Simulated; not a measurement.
# Se4In2Tl2, PBEsol with spin-orbit coupling: a self-consistent calculation at fixed positions

Program: an electronic-structure code (development build), plane waves with its own PAW datasets. The cell is strained, with displaced atoms. It was generated, and needn't be a real material.

## Input

Lengths are in Å, energies in eV and positions fractional. Keys for the starting density, mixing and convergence are left out.

```yaml
crystal:
  lattice:
    - [-4.0984, 4.0495, 3.513555]
    - [4.00043, -4.035819, 3.382373]
    - [4.074289, 4.011708, -3.497481]
  atoms:
    - { symbol: Se, position: [0.671094, 0.174165, 0.816143] }
    - { symbol: Se, position: [0.203895, 0.341643, 0.506382] }
    - { symbol: Se, position: [0.325362, 0.823287, 0.160738] }
    - { symbol: Se, position: [0.829593, 0.698952, 0.517772] }
    - { symbol: In, position: [0.215016, 0.22938, 0.992803] }
    - { symbol: In, position: [0.729777, 0.752416, 0.005877] }
    - { symbol: Tl, position: [0.76841, 0.244109, 0.489493] }
    - { symbol: Tl, position: [0.246112, 0.750154, 0.496703] }
kpoints:
  mp_grid: { grid: [4, 4, 3], shift: [0.0, 0.5, 0.0] }
magnetization:
  noncollinear: true
  spin_orbit: true
scf:
  occupations: { method: fermi_dirac, width: 0.0143 }
hamiltonian:
  pseudopotentials: { kind: paw_fr }
  xc: pbesol
basis:
  ecutwfc: 420
```

## Result

- Free energy: -55414.3023 eV per cell, -6926.7878 eV per atom (its zero depends on the PAW datasets)
- Energy extrapolated to zero smearing: -55414.3023 eV per cell
- Valence electrons: 116
- k-points at the start of the run: 24
- Spin: spinor wavefunctions, with every site's spin moment under 0.01 μB

Electrons near each atom are the smooth valence density's integral over a sphere (radii in Å: Se 1.40, In 1.40, Tl 1.40). The spheres may overlap, only waves up to 11 Å⁻¹ are summed, and the values aren't ionic charges.

| Atom | Electrons |
|---|---|
| Se 1 | 15.02 |
| Se 2 | 14.93 |
| Se 3 | 14.98 |
| Se 4 | 14.87 |
| In 5 | 11.24 |
| In 6 | 11.22 |
| Tl 7 | 11.39 |
| Tl 8 | 11.44 |

Long-wave Fourier components of the smooth valence density, as the integral over the cell of the density times exp(-iG·r), in electrons:

| h k l | d, Å | Re | Im |
|---|---|---|---|
| 1 -1 0 | 5.721 | -9.07 | 4.15 |
| 0 0 1 | 5.687 | -14.5 | 2.28 |
| 1 0 -1 | 5.317 | 4.10 | -0.52 |
| 1 0 0 | 5.249 | 0.08 | -1.16 |
| 0 1 -1 | 5.229 | -2.34 | 0.37 |
| 0 1 0 | 5.170 | 2.49 | 1.74 |
| 1 -1 -1 | 4.036 | 6.19 | -0.64 |
| 1 -1 1 | 4.030 | 8.41 | 1.85 |
| 1 1 -1 | 3.447 | 14.9 | -7.57 |
| 2 -1 -1 | 3.240 | -31.5 | 0.36 |
| 1 0 -2 | 3.223 | 30.8 | -3.02 |
| 2 -1 0 | 3.223 | 30.4 | -1.30 |
| 0 1 -2 | 3.201 | -34.0 | 2.81 |
| 1 -2 1 | 3.180 | 37.2 | 2.52 |

This state isn't known to be the ground state.
